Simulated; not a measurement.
# O6Sr2GdRe, PBE: a self-consistent calculation at fixed positions

Program: an electronic-structure code (development build), plane waves with its own PAW datasets. The cell matches entry 1534228 of the Crystallography Open Database, at 0.989 times its volume per atom.

## Input

Lengths are in Å, energies in eV and positions fractional. Keys for the starting density, mixing and convergence are left out.

```yaml
crystal:
  lattice:
    - [0.0, 4.104024, 4.104024]
    - [4.104024, 0.0, 4.104024]
    - [4.104024, 4.104024, 0.0]
  atoms:
    - { symbol: O, position: [0.75, 0.25, 0.25] }
    - { symbol: O, position: [0.25, 0.75, 0.25] }
    - { symbol: O, position: [0.25, 0.75, 0.75] }
    - { symbol: O, position: [0.75, 0.25, 0.75] }
    - { symbol: O, position: [0.25, 0.25, 0.75] }
    - { symbol: O, position: [0.75, 0.75, 0.25] }
    - { symbol: Sr, position: [0.25, 0.25, 0.25] }
    - { symbol: Sr, position: [0.75, 0.75, 0.75] }
    - { symbol: Gd, position: [0.5, 0.5, 0.5] }
    - { symbol: Re, position: [0.0, 0.0, 0.0] }
kpoints:
  mp_grid: { grid: [4, 4, 4], shift: [0.0, 0.0, 0.0] }
magnetization:
  spin_polarized: false
scf:
  occupations: { method: fermi_dirac }
  lower_state_search: "off"
hamiltonian:
  pseudopotentials: { kind: paw }
  xc: pbe
basis:
  ecutwfc: 420
```

## Result

- Free energy: -30695.2561 eV per cell, -3069.5256 eV per atom (its zero depends on the PAW datasets)
- Energy extrapolated to zero smearing: -30694.9134 eV per cell
- Valence electrons: 89
- k-points at the start of the run: 8
- Spin: not polarised

Electrons near each atom are the smooth valence density's integral over a sphere (radii in Å: O 0.95, Sr 1.40, Gd 1.40, Re 1.40). The spheres may overlap, only waves up to 11 Å⁻¹ are summed, and the values aren't ionic charges.

| Atom | Electrons |
|---|---|
| O 1 | 5.71 |
| O 2 | 5.71 |
| O 3 | 5.71 |
| O 4 | 5.71 |
| O 5 | 5.71 |
| O 6 | 5.71 |
| Sr 7 | 7.97 |
| Sr 8 | 7.97 |
| Gd 9 | 16.89 |
| Re 10 | 13.88 |

Long-wave Fourier components of the smooth valence density, as its integral over the cell times exp(-iG·r), in electrons:

| h k l | d, Å | Re | Im |
|---|---|---|---|
| 0 0 1 | 4.739 | -2.75 | 0.00 |
| 0 1 0 | 4.739 | -2.75 | 0.00 |
| 1 0 0 | 4.739 | -2.75 | 0.00 |
| 1 1 1 | 4.739 | -2.75 | 0.00 |
| 0 1 1 | 4.104 | 21.5 | 0.00 |
| 1 0 1 | 4.104 | 21.5 | 0.00 |
| 1 1 0 | 4.104 | 21.5 | 0.00 |
| 1 2 1 | 2.902 | 18.1 | 0.00 |
| 2 1 1 | 2.902 | 18.1 | 0.00 |
| 0 1 -1 | 2.902 | 18.1 | 0.00 |
| 1 0 -1 | 2.902 | 18.1 | 0.00 |
| 1 1 2 | 2.902 | 18.1 | 0.00 |
| 1 -1 0 | 2.902 | 18.1 | 0.00 |
| 0 1 2 | 2.475 | -2.27 | 0.00 |

This state isn't known to be the ground state.
